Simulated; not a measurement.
# Zn4Se8, PBE: a self-consistent calculation at fixed positions

Program: an electronic-structure code (development build), plane waves with its own PAW datasets. The cell is a known structure type with other elements put in, then strained and with its atoms displaced. It was generated, and needn't be a real material.

## Input

Lengths are in Å, energies in eV and positions fractional. Keys for the starting density, mixing and convergence are left out.

```yaml
crystal:
  lattice:
    - [5.948593, 0.130424, -0.109067]
    - [0.130379, 6.17602, 0.053303]
    - [-0.11009, 0.053289, 6.084061]
  atoms:
    - { symbol: Zn, position: [0.752356, 0.113948, 0.493331] }
    - { symbol: Zn, position: [0.247007, 0.593682, 0.504844] }
    - { symbol: Zn, position: [0.261879, 0.11066, 0.997488] }
    - { symbol: Zn, position: [0.752345, 0.614655, 0.001457] }
    - { symbol: Se, position: [0.861975, 0.004236, 0.099745] }
    - { symbol: Se, position: [0.142238, 0.501686, 0.888491] }
    - { symbol: Se, position: [0.14002, 0.990815, 0.602976] }
    - { symbol: Se, position: [0.835879, 0.498792, 0.401352] }
    - { symbol: Se, position: [0.651096, 0.219631, 0.888225] }
    - { symbol: Se, position: [0.346832, 0.708275, 0.112493] }
    - { symbol: Se, position: [0.354245, 0.215972, 0.395136] }
    - { symbol: Se, position: [0.643246, 0.712854, 0.595949] }
kpoints:
  mp_grid: { grid: [3, 3, 3], shift: [0.5, 0.0, 0.5] }
magnetization:
  spin_polarized: false
scf:
  occupations: { method: fermi_dirac }
  lower_state_search: "off"
hamiltonian:
  pseudopotentials: { kind: paw }
  xc: pbe
basis:
  ecutwfc: 420
```

## Result

- Free energy: -57030.5867 eV per cell, -4752.5489 eV per atom (its zero depends on the PAW datasets)
- Energy extrapolated to zero smearing: -57030.5859 eV per cell
- Valence electrons: 176
- k-points at the start of the run: 14
- Spin: not polarised

Electrons near each atom are the smooth valence density's integral over a sphere (radii in Å: Zn 1.40, Se 1.40). The spheres may overlap, only waves up to 11 Å⁻¹ are summed, and the values aren't ionic charges.

| Atom | Electrons |
|---|---|
| Zn 1 | 11.48 |
| Zn 2 | 11.44 |
| Zn 3 | 11.40 |
| Zn 4 | 11.41 |
| Se 5 | 15.34 |
| Se 6 | 15.27 |
| Se 7 | 15.19 |
| Se 8 | 15.44 |
| Se 9 | 15.34 |
| Se 10 | 15.24 |
| Se 11 | 15.22 |
| Se 12 | 15.40 |

Long-wave Fourier components of the smooth valence density, as the integral over the cell of the density times exp(-iG·r), in electrons:

| h k l | d, Å | Re | Im |
|---|---|---|---|
| 0 1 0 | 6.171 | -1.95 | -0.69 |
| 0 0 1 | 6.080 | -1.80 | 0.40 |
| 1 0 0 | 5.941 | 0.29 | 0.81 |
| 1 1 0 | 4.376 | 2.73 | 0.80 |
| 0 1 1 | 4.372 | 1.75 | -0.70 |
| 1 0 -1 | 4.330 | 1.58 | -2.66 |
| 0 1 -1 | 4.291 | 0.98 | 0.53 |
| 1 -1 0 | 4.190 | 0.94 | -1.19 |
| 1 0 1 | 4.173 | 1.51 | 0.55 |
| 1 1 -1 | 3.576 | 6.42 | 9.88 |
| 1 1 1 | 3.528 | 3.89 | 8.32 |
| 1 -1 -1 | 3.514 | -7.20 | 9.63 |
| 1 -1 1 | 3.389 | -6.55 | 5.63 |
| 0 2 0 | 3.085 | 11.5 | -51.9 |

This state isn't known to be the ground state.
